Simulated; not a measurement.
# ClC, B3LYP: a self-consistent calculation at fixed positions

Program: an electronic-structure code (development build), plane waves with its own PAW datasets. The system is an isolated atom, molecule or cluster in a periodic box.

## Input

Lengths are in Å, energies in eV and positions fractional. Keys for the starting density, mixing and convergence are left out.

```yaml
crystal:
  lattice:
    - [10.985142, 0.0, 0.0]
    - [0.0, 10.985142, 0.0]
    - [0.0, 0.0, 10.985142]
  atoms:
    - { symbol: Cl, position: [0.5, 0.5, 0.432455237], spin: 1.0 }
    - { symbol: C, position: [0.5, 0.5, 0.567544763], spin: 0.0 }
kpoints:
  mp_grid: { grid: [1, 1, 1], shift: [0, 0, 0] }
magnetization:
  spin_polarized: true
scf:
  occupations: { method: fermi_dirac, width: 0.0522 }
hamiltonian:
  pseudopotentials: { kind: paw }
  xc: b3lyp
basis:
  ecutwfc: 420
```

## Result

- Free energy: -1332.2063 eV per cell, -666.1031 eV per atom (its zero depends on the PAW datasets)
- Energy extrapolated to zero smearing: -1332.2063 eV per cell
- Valence electrons: 11
- k-points at the start of the run: 1
- Spin: collinear
- Total spin moment of the cell: about 1.0 μB

Electrons near each atom are the smooth valence density's integral over a sphere (radii in Å: Cl 1.28, C 1.06). The spheres may overlap, only waves up to 11 Å⁻¹ are summed, and the values aren't ionic charges. The spin moments are the program's own, from other spheres that don't overlap.

| Atom | Electrons | Spin moment, μB |
|---|---|---|
| Cl 1 | 6.68 | 0.05 |
| C 2 | 3.87 | 0.33 |

Long-wave Fourier components of the smooth valence density, as its integral over the cell times exp(-iG·r), in electrons:

| h k l | d, Å | Re | Im |
|---|---|---|---|
| 0 0 1 | 10.985 | -9.46 | -0.93 |
| 0 1 0 | 10.985 | -10.4 | 0.00 |
| 1 0 0 | 10.985 | -10.4 | 0.00 |
| 0 1 1 | 7.768 | 8.98 | 0.87 |
| 0 1 -1 | 7.768 | 8.98 | -0.87 |
| 1 0 1 | 7.768 | 8.99 | 0.87 |
| 1 0 -1 | 7.768 | 8.99 | -0.87 |
| 1 1 0 | 7.768 | 9.85 | 0.00 |
| 1 -1 0 | 7.768 | 9.96 | 0.00 |
| 1 1 1 | 6.342 | -8.50 | -0.83 |
| 1 1 -1 | 6.342 | -8.50 | 0.83 |
| 1 -1 1 | 6.342 | -8.58 | -0.81 |
| 1 -1 -1 | 6.342 | -8.58 | 0.81 |
| 0 0 2 | 5.493 | 5.76 | 1.50 |

This state isn't known to be the ground state.
